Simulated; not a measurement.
# P4Ge2Zn2, a composed functional: a self-consistent calculation at fixed positions

Program: an electronic-structure code (development build), plane waves with its own PAW datasets. The cell is a known structure type with other elements put in, then strained and with its atoms displaced. It was generated, and needn't be a real material.

## Input

Lengths are in Å, energies in eV and positions fractional. Keys for the starting density, mixing and convergence are left out.

```yaml
crystal:
  lattice:
    - [-0.012909, 5.553588, 0.059631]
    - [5.443183, -0.012909, 0.033886]
    - [2.681819, 2.711707, -5.377949]
  atoms:
    - { symbol: P, position: [0.345045, 0.382195, 0.763307] }
    - { symbol: P, position: [0.594946, 0.171658, 0.274575] }
    - { symbol: P, position: [0.90203, 0.850962, 0.747331] }
    - { symbol: P, position: [0.142909, 0.634385, 0.279716] }
    - { symbol: Ge, position: [0.498757, 0.473436, 0.944371] }
    - { symbol: Ge, position: [0.238752, 0.789837, 0.486988] }
    - { symbol: Zn, position: [0.983257, 0.974592, 0.987913] }
    - { symbol: Zn, position: [0.778832, 0.249525, 0.454882] }
kpoints:
  mp_grid: { grid: [2, 3, 2], shift: [0, 0, 0] }
magnetization:
  spin_polarized: false
scf:
  occupations: { method: cold, width: 0.1026 }
hamiltonian:
  pseudopotentials: { kind: paw }
  xc:
    exchange: pbe
    correlation: pbe
    exx: { coeff: 0.344, omega: 0.167 }
basis:
  ecutwfc: 420
```

## Result

The hybrid ran on the mesh above. Its free energy and density were then corrected to a 4×4×4 mesh, by adding the change that a PBE run showed between the two meshes.

- Free energy: -18253.4029 eV per cell, -2281.6754 eV per atom (its zero depends on the PAW datasets)
- Valence electrons: 72
- k-points at the start of the run: 8
- Spin: not polarised

Electrons near each atom are the smooth valence density's integral over a sphere (radii in Å: P 1.39, Ge 1.40, Zn 1.40). The spheres may overlap, only waves up to 11 Å⁻¹ are summed, and the values aren't ionic charges.

| Atom | Electrons |
|---|---|
| P 1 | 5.02 |
| P 2 | 4.84 |
| P 3 | 4.91 |
| P 4 | 4.75 |
| Ge 5 | 13.29 |
| Ge 6 | 13.51 |
| Zn 7 | 11.37 |
| Zn 8 | 11.55 |

Long-wave Fourier components of the smooth valence density, as its integral over the cell times exp(-iG·r), in electrons:

| h k l | d, Å | Re | Im |
|---|---|---|---|
| 0 0 1 | 5.423 | -1.31 | 1.06 |
| 1 0 0 | 4.987 | 1.28 | -2.36 |
| 1 0 1 | 4.900 | -1.77 | 0.64 |
| 0 1 0 | 4.889 | 0.27 | 0.87 |
| 0 1 1 | 4.841 | -6.05 | -5.31 |
| 1 -1 0 | 3.896 | 0.68 | -5.28 |
| 1 1 1 | 3.877 | -2.13 | 6.84 |
| 1 1 0 | 3.191 | 36.9 | 8.94 |
| 1 -1 -1 | 3.174 | 36.0 | -15.0 |
| 1 -1 1 | 3.155 | 36.2 | 14.6 |
| 1 1 2 | 3.119 | 30.0 | 6.50 |
| 1 0 -1 | 3.060 | -4.52 | 4.60 |
| 0 1 -1 | 3.029 | -1.38 | 1.30 |
| 1 0 2 | 3.000 | 0.41 | -5.14 |

This state isn't known to be the ground state.
